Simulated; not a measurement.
# ICNi3, r2SCAN: a self-consistent calculation at fixed positions

Program: an electronic-structure code (development build), plane waves with its own PAW datasets. The cell is a known structure type with other elements put in, at an estimated volume. It was generated, and needn't be a real material.

## Input

Lengths are in Å, energies in eV and positions fractional. Keys for the starting density, mixing and convergence are left out.

```yaml
crystal:
  lattice:
    - [4.377683, 0.0, 0.0]
    - [0.0, 4.377683, 0.0]
    - [0.0, 0.0, 4.377683]
  atoms:
    - { symbol: I, position: [0.0, 0.0, 0.0] }
    - { symbol: C, position: [0.5, 0.5, 0.5] }
    - { symbol: Ni, position: [0.0, 0.5, 0.5] }
    - { symbol: Ni, position: [0.5, 0.0, 0.5] }
    - { symbol: Ni, position: [0.5, 0.5, 0.0] }
kpoints:
  mp_grid: { grid: [4, 4, 4], shift: [0.0, 0.0, 0.0] }
magnetization:
  spin_polarized: false
scf:
  occupations: { method: fermi_dirac, width: 0.0148 }
  lower_state_search: "off"
hamiltonian:
  pseudopotentials: { kind: paw }
  xc: r2scan
basis:
  ecutwfc: 500
```

## Result

- Free energy: -25310.6046 eV per cell, -5062.1209 eV per atom (its zero depends on the PAW datasets)
- Energy extrapolated to zero smearing: -25310.6022 eV per cell
- Valence electrons: 75
- k-points at the start of the run: 10
- Spin: not polarised

Electrons near each atom are the smooth valence density's integral over a sphere (radii in Å: I 1.40, C 1.06, Ni 1.38). The spheres may overlap, only waves up to 11 Å⁻¹ are summed, and the values aren't ionic charges.

| Atom | Electrons |
|---|---|
| I 1 | 14.98 |
| C 2 | 3.47 |
| Ni 3 | 17.23 |
| Ni 4 | 17.23 |
| Ni 5 | 17.23 |

Long-wave Fourier components of the smooth valence density, as its integral over the cell times exp(-iG·r), in electrons:

| h k l | d, Å | Re | Im |
|---|---|---|---|
| 0 0 1 | 4.378 | -5.77 | 0.00 |
| 0 1 0 | 4.378 | -5.77 | 0.00 |
| 1 0 0 | 4.378 | -5.77 | 0.00 |
| 0 1 1 | 3.095 | -1.08 | 0.00 |
| 0 1 -1 | 3.095 | -1.08 | 0.00 |
| 1 0 1 | 3.095 | -1.08 | 0.00 |
| 1 0 -1 | 3.095 | -1.08 | 0.00 |
| 1 1 0 | 3.095 | -1.08 | 0.00 |
| 1 -1 0 | 3.095 | -1.08 | 0.00 |
| 1 1 1 | 2.527 | 44.0 | 0.00 |
| 1 1 -1 | 2.527 | 44.0 | 0.00 |
| 1 -1 1 | 2.527 | 44.0 | 0.00 |
| 1 -1 -1 | 2.527 | 44.0 | 0.00 |
| 0 0 2 | 2.189 | 42.5 | 0.00 |

This state isn't known to be the ground state.
